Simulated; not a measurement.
# Ni2Ge2CaF6WAg, r2SCAN: a self-consistent calculation at fixed positions

Program: an electronic-structure code (development build), plane waves with its own PAW datasets. The cell is a stack of two films. It was generated, and needn't be a real material.

## Input

Lengths are in Å, energies in eV and positions fractional. Keys for the starting density, mixing and convergence are left out.

```yaml
crystal:
  lattice:
    - [4.638496, -0.045146, 0.077913]
    - [2.367998, -5.342434, 0.12839]
    - [0.144796, -0.145184, 8.560227]
  atoms:
    - { symbol: Ni, position: [0.983097, 0.971669, 0.305994], spin: 2.0 }
    - { symbol: Ni, position: [0.51209, 0.847309, 0.079559], spin: -2.0 }
    - { symbol: Ge, position: [0.605022, 0.737114, 0.366844] }
    - { symbol: Ge, position: [0.910638, 0.058916, 0.059286] }
    - { symbol: Ca, position: [0.207362, 0.429647, 0.206606] }
    - { symbol: F, position: [0.276871, 0.087625, 0.585096] }
    - { symbol: F, position: [0.462547, 0.524254, 0.483603] }
    - { symbol: W, position: [0.917335, 0.302177, 0.482072], spin: -1.0 }
    - { symbol: F, position: [0.230768, 0.332495, 0.943407] }
    - { symbol: F, position: [0.809285, 0.58718, 0.635027] }
    - { symbol: F, position: [0.756243, 0.182685, 0.735232] }
    - { symbol: F, position: [0.335744, 0.710049, 0.848845] }
    - { symbol: Ag, position: [0.56082, 0.96521, 0.791234] }
kpoints:
  mp_grid: { grid: [4, 4, 2], shift: [0.0, 0.0, 0.5] }
magnetization:
  spin_polarized: true
scf:
  occupations: { method: fermi_dirac }
hamiltonian:
  pseudopotentials: { kind: paw }
  xc: r2scan
basis:
  ecutwfc: 500
```

## Result

- Free energy: -44971.4674 eV per cell, -3459.3436 eV per atom (its zero depends on the PAW datasets)
- Energy extrapolated to zero smearing: -44971.3868 eV per cell
- Valence electrons: 149
- k-points at the start of the run: 16
- Spin: collinear
- Total spin moment of the cell: about -2.6 μB

Electrons near each atom are the smooth valence density's integral over a sphere (radii in Å: Ni 1.38, Ge 1.40, Ca 1.40, F 0.96, W 1.40, Ag 1.40). The spheres may overlap, only waves up to 11 Å⁻¹ are summed, and the values aren't ionic charges. The spin moments are the program's own, from other spheres that don't overlap.

| Atom | Electrons | Spin moment, μB |
|---|---|---|
| Ni 1 | 17.80 | 0.05 |
| Ni 2 | 17.30 | -0.66 |
| Ge 3 | 13.17 | 0.01 |
| Ge 4 | 12.79 | -0.02 |
| Ca 5 | 8.44 | -0.04 |
| F 6 | 6.82 | -0.03 |
| F 7 | 6.81 | -0.03 |
| W 8 | 12.72 | -0.57 |
| F 9 | 6.64 | -0.01 |
| F 10 | 6.71 | -0.02 |
| F 11 | 6.75 | -0.04 |
| F 12 | 6.61 | -0.04 |
| Ag 13 | 18.24 | -0.06 |

Long-wave Fourier components of the smooth valence density, as its integral over the cell times exp(-iG·r), in electrons:

| h k l | d, Å | Re | Im |
|---|---|---|---|
| 0 0 1 | 8.553 | -0.19 | -9.14 |
| 0 1 0 | 5.317 | 32.3 | 9.34 |
| 0 1 1 | 4.585 | 29.9 | 5.60 |
| 0 1 -1 | 4.450 | 9.09 | 8.21 |
| 1 1 0 | 4.278 | -4.76 | -21.5 |
| 0 0 2 | 4.277 | -1.82 | 5.48 |
| 1 0 0 | 4.222 | -9.85 | 12.3 |
| 1 1 1 | 3.895 | -10.6 | -2.08 |
| 1 0 1 | 3.812 | -13.6 | -29.9 |
| 1 1 -1 | 3.760 | -4.87 | 29.7 |
| 1 0 -1 | 3.760 | -8.08 | 9.79 |
| 0 1 2 | 3.388 | -23.3 | -9.32 |
| 0 1 -2 | 3.280 | -6.99 | -7.82 |
| 1 1 2 | 3.093 | -4.00 | -10.6 |

This state isn't known to be the ground state.
